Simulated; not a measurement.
# Hg4Y4, r2SCAN: a self-consistent calculation at fixed positions

Program: an electronic-structure code (development build), plane waves with its own PAW datasets. The cell is strained, with displaced atoms. It was generated, and needn't be a real material.

## Input

Lengths are in Å, energies in eV and positions fractional. Keys for the starting density, mixing and convergence are left out.

```yaml
crystal:
  lattice:
    - [7.207117, 3.628092, 0.090082]
    - [0.053753, 7.148676, -0.04833]
    - [0.057124, -0.024165, 3.557714]
  atoms:
    - { symbol: Hg, position: [0.995491, 0.999754, 0.997309] }
    - { symbol: Hg, position: [0.002614, 0.493235, 0.005924] }
    - { symbol: Hg, position: [0.498763, 0.252778, 0.981346] }
    - { symbol: Hg, position: [0.508123, 0.748364, 0.991183] }
    - { symbol: "Y", position: [0.254733, 0.122428, 0.492365] }
    - { symbol: "Y", position: [0.259129, 0.616672, 0.504462] }
    - { symbol: "Y", position: [0.752448, 0.370729, 0.495026] }
    - { symbol: "Y", position: [0.747467, 0.887719, 0.495156] }
kpoints:
  mp_grid: { grid: [3, 3, 5], shift: [0.5, 0.5, 0.0] }
magnetization:
  spin_polarized: false
scf:
  occupations: { method: fermi_dirac, width: 0.1175 }
  lower_state_search: "off"
hamiltonian:
  pseudopotentials: { kind: paw }
  xc: r2scan
basis:
  ecutwfc: 500
```

## Result

- Free energy: -70754.3234 eV per cell, -8844.2904 eV per atom (its zero depends on the PAW datasets)
- Energy extrapolated to zero smearing: -70754.1662 eV per cell
- Valence electrons: 124
- k-points at the start of the run: 23
- Spin: not polarised

Electrons near each atom are the smooth valence density's integral over a sphere (radii in Å: Hg 1.40, Y 1.40). The spheres may overlap, only waves up to 11 Å⁻¹ are summed, and the values aren't ionic charges.

| Atom | Electrons |
|---|---|
| Hg 1 | 18.82 |
| Hg 2 | 18.80 |
| Hg 3 | 18.86 |
| Hg 4 | 18.82 |
| Y 5 | 8.89 |
| Y 6 | 8.89 |
| Y 7 | 8.91 |
| Y 8 | 8.90 |

Long-wave Fourier components of the smooth valence density, as its integral over the cell times exp(-iG·r), in electrons:

| h k l | d, Å | Re | Im |
|---|---|---|---|
| 1 0 0 | 7.177 | -0.81 | 1.03 |
| 1 1 0 | 6.438 | -0.12 | 0.60 |
| 0 1 0 | 6.359 | -0.04 | -1.66 |
| 2 1 0 | 4.005 | 1.03 | 0.81 |
| 1 -1 0 | 3.948 | 0.97 | 2.22 |
| 2 0 0 | 3.588 | 32.0 | 0.20 |
| 1 2 0 | 3.574 | 32.1 | 0.96 |
| 0 0 1 | 3.556 | 31.9 | 1.66 |
| 1 0 1 | 3.228 | 0.81 | -1.86 |
| 2 2 0 | 3.219 | -0.38 | 2.86 |
| 0 2 0 | 3.180 | 1.32 | 1.31 |
| 1 0 -1 | 3.146 | 0.40 | 3.22 |
| 0 1 -1 | 3.140 | -1.08 | -0.25 |
| 1 1 1 | 3.115 | -1.76 | 0.64 |

This state isn't known to be the ground state.
